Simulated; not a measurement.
# Ce2Co2O8, r2SCAN: a self-consistent calculation at fixed positions

Program: an electronic-structure code (development build), plane waves with its own PAW datasets. The cell is a known structure type with other elements put in, at an estimated volume. It was generated, and needn't be a real material.

## Input

Lengths are in Å, energies in eV and positions fractional. Keys for the starting density, mixing and convergence are left out.

```yaml
crystal:
  lattice:
    - [-0.40845559, 0.0, 5.07669892]
    - [5.46430388, 0.0, 0.0]
    - [2.52792414, 5.6267521, 2.53834946]
  atoms:
    - { symbol: Ce, position: [0.8798, 0.1298, 0.2404] }
    - { symbol: Ce, position: [0.1202, 0.8702, 0.7596] }
    - { symbol: Co, position: [0.353, 0.603, 0.294] }
    - { symbol: Co, position: [0.647, 0.397, 0.706] }
    - { symbol: O, position: [0.486, 0.2958, 0.4342] }
    - { symbol: O, position: [0.0798, 0.77, 0.4342] }
    - { symbol: O, position: [0.514, 0.7042, 0.5658] }
    - { symbol: O, position: [0.9202, 0.23, 0.5658] }
    - { symbol: O, position: [0.7846, 0.4446, 0.9106] }
    - { symbol: O, position: [0.3048, 0.1448, 0.9106] }
    - { symbol: O, position: [0.2154, 0.5554, 0.0894] }
    - { symbol: O, position: [0.6952, 0.8552, 0.0894] }
kpoints:
  mp_grid: { grid: [4, 4, 3], shift: [0.5, 0.5, 0.0] }
magnetization:
  spin_polarized: false
scf:
  occupations: { method: fermi_dirac }
  lower_state_search: standard
hamiltonian:
  pseudopotentials: { kind: paw }
  xc: r2scan
basis:
  ecutwfc: 500
```

## Result

- Free energy: -27993.9702 eV per cell, -2332.8309 eV per atom (its zero depends on the PAW datasets)
- Energy extrapolated to zero smearing: -27993.8287 eV per cell
- Valence electrons: 106
- k-points at the start of the run: 24
- Spin: not polarised

Electrons near each atom are the smooth valence density's integral over a sphere (radii in Å: Ce 1.40, Co 1.39, O 0.95). The spheres may overlap, only waves up to 11 Å⁻¹ are summed, and the values aren't ionic charges.

| Atom | Electrons |
|---|---|
| Ce 1 | 9.17 |
| Ce 2 | 9.17 |
| Co 3 | 17.31 |
| Co 4 | 17.31 |
| O 5 | 5.60 |
| O 6 | 5.60 |
| O 7 | 5.60 |
| O 8 | 5.60 |
| O 9 | 5.62 |
| O 10 | 5.62 |
| O 11 | 5.62 |
| O 12 | 5.62 |

Long-wave Fourier components of the smooth valence density, as its integral over the cell times exp(-iG·r), in electrons:

| h k l | d, Å | Re | Im |
|---|---|---|---|
| 0 0 1 | 5.627 | -8.71 | 0.00 |
| 0 1 0 | 4.903 | -18.0 | 0.00 |
| 0 1 1 | 4.903 | 18.0 | 0.00 |
| 1 0 0 | 4.628 | -9.14 | 0.00 |
| 1 0 1 | 4.628 | -9.14 | 0.00 |
| 1 -1 1 | 3.190 | 35.6 | 0.00 |
| 1 -1 -1 | 3.190 | -35.6 | 0.00 |
| 0 1 2 | 3.089 | 8.71 | 0.00 |
| 0 1 -1 | 3.089 | -8.71 | 0.00 |
| 1 0 2 | 3.017 | 19.3 | 0.00 |
| 1 0 -1 | 3.017 | 19.3 | 0.00 |
| 1 1 0 | 3.017 | 32.4 | 0.00 |
| 1 1 2 | 3.017 | -32.4 | 0.00 |
| 0 0 2 | 2.813 | -9.25 | 0.00 |

This state isn't known to be the ground state.
